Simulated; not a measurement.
# Th2, revPBE: a self-consistent calculation at fixed positions

Program: an electronic-structure code (development build), plane waves with its own PAW datasets. The cell is a known structure type with other elements put in, then strained and with its atoms displaced. It was generated, and needn't be a real material.

## Input

Lengths are in Å, energies in eV and positions fractional. Keys for the starting density, mixing and convergence are left out.

```yaml
crystal:
  lattice:
    - [4.436592, -0.195553, 0.224182]
    - [-2.38765, 3.763857, -0.098047]
    - [0.366237, 0.026492, 6.878225]
  atoms:
    - { symbol: Th, position: [0.325506, 0.662365, 0.220888] }
    - { symbol: Th, position: [0.663577, 0.315996, 0.73845] }
kpoints:
  mp_grid: { grid: [5, 5, 3], shift: [0.5, 0.5, 0.5] }
magnetization:
  spin_polarized: false
scf:
  occupations: { method: fermi_dirac }
  lower_state_search: "off"
hamiltonian:
  pseudopotentials: { kind: paw }
  xc: revpbe
basis:
  ecutwfc: 420
```

## Result

- Free energy: -26490.7954 eV per cell, -13245.3977 eV per atom (its zero depends on the PAW datasets)
- Energy extrapolated to zero smearing: -26490.7011 eV per cell
- Valence electrons: 24
- k-points at the start of the run: 38
- Spin: not polarised

Electrons near each atom are the smooth valence density's integral over a sphere (radii in Å: Th 1.40). The spheres may overlap, only waves up to 11 Å⁻¹ are summed, and the values aren't ionic charges.

| Atom | Electrons |
|---|---|
| Th 1 | 8.32 |
| Th 2 | 8.32 |

Long-wave Fourier components of the smooth valence density, as its integral over the cell times exp(-iG·r), in electrons:

| h k l | d, Å | Re | Im |
|---|---|---|---|
| 0 0 1 | 6.851 | 1.04 | 0.13 |
| 1 -1 0 | 3.934 | -6.37 | 0.21 |
| 0 1 0 | 3.655 | -4.81 | -0.33 |
| 1 0 0 | 3.630 | -5.01 | -0.17 |
| 1 -1 1 | 3.544 | 7.92 | 0.75 |
| 0 0 2 | 3.425 | -8.94 | -2.34 |
| 1 0 1 | 3.338 | -7.92 | -1.29 |
| 1 -1 -1 | 3.292 | -7.47 | 1.22 |
| 0 1 1 | 3.244 | 7.12 | 1.41 |
| 0 1 -1 | 3.205 | -7.54 | 0.45 |
| 1 0 -1 | 3.091 | 6.50 | -0.61 |
| 1 -1 2 | 2.700 | 3.76 | 0.85 |
| 1 0 2 | 2.616 | 2.15 | 0.64 |
| 0 1 2 | 2.518 | 2.74 | 0.92 |

This state isn't known to be the ground state.
